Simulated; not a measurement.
# YbC2Ni, PBE: a self-consistent calculation at fixed positions

Program: an electronic-structure code (development build), plane waves with its own PAW datasets. The cell is a known structure type with other elements put in, at an estimated volume. It was generated, and needn't be a real material.

## Input

Lengths are in Å, energies in eV and positions fractional. Keys for the starting density, mixing and convergence are left out.

```yaml
crystal:
  lattice:
    - [-3.455767, 0.0, 0.0]
    - [0.0, -2.184177, 2.927478]
    - [0.0, 2.184177, 2.927478]
  atoms:
    - { symbol: Yb, position: [0.0, 0.0, 0.0] }
    - { symbol: C, position: [0.5, 0.145, 0.453] }
    - { symbol: C, position: [0.5, 0.453, 0.145] }
    - { symbol: Ni, position: [0.5, 0.622, 0.622] }
kpoints:
  mp_grid: { grid: [5, 5, 5], shift: [0.5, 0.5, 0.5] }
magnetization:
  spin_polarized: false
scf:
  occupations: { method: methfessel_paxton, width: 0.1111 }
  lower_state_search: "off"
hamiltonian:
  pseudopotentials: { kind: paw }
  xc: pbe
basis:
  ecutwfc: 420
```

## Result

- Free energy: -20137.2636 eV per cell, -5034.3159 eV per atom (its zero depends on the PAW datasets)
- Energy extrapolated to zero smearing: -20137.2693 eV per cell
- Valence electrons: 50
- k-points at the start of the run: 27
- Spin: not polarised

Electrons near each atom are the smooth valence density's integral over a sphere (radii in Å: Yb 1.40, C 1.06, Ni 1.38). The spheres may overlap, only waves up to 11 Å⁻¹ are summed, and the values aren't ionic charges.

| Atom | Electrons |
|---|---|
| Yb 1 | 22.26 |
| C 2 | 4.39 |
| C 3 | 4.39 |
| Ni 4 | 18.79 |

Long-wave Fourier components of the smooth valence density, as its integral over the cell times exp(-iG·r), in electrons:

| h k l | d, Å | Re | Im |
|---|---|---|---|
| 0 0 1 | 3.501 | 6.51 | 7.22 |
| 0 1 0 | 3.501 | 6.51 | 7.22 |
| 1 0 0 | 3.456 | -2.06 | 0.00 |
| 0 1 1 | 2.928 | 12.9 | -10.8 |
| 1 0 1 | 2.459 | 23.7 | -6.47 |
| 1 0 -1 | 2.459 | 23.7 | 6.47 |
| 1 1 0 | 2.459 | 23.7 | -6.47 |
| 1 -1 0 | 2.459 | 23.7 | 6.47 |
| 1 1 1 | 2.234 | 15.4 | 9.58 |
| 1 -1 -1 | 2.234 | 15.4 | -9.58 |
| 0 1 -1 | 2.184 | 23.1 | 0.00 |
| 1 1 -1 | 1.846 | 1.84 | 0.00 |
| 1 -1 1 | 1.846 | 1.84 | 0.00 |
| 0 1 2 | 1.782 | 17.4 | 7.65 |

This state isn't known to be the ground state.
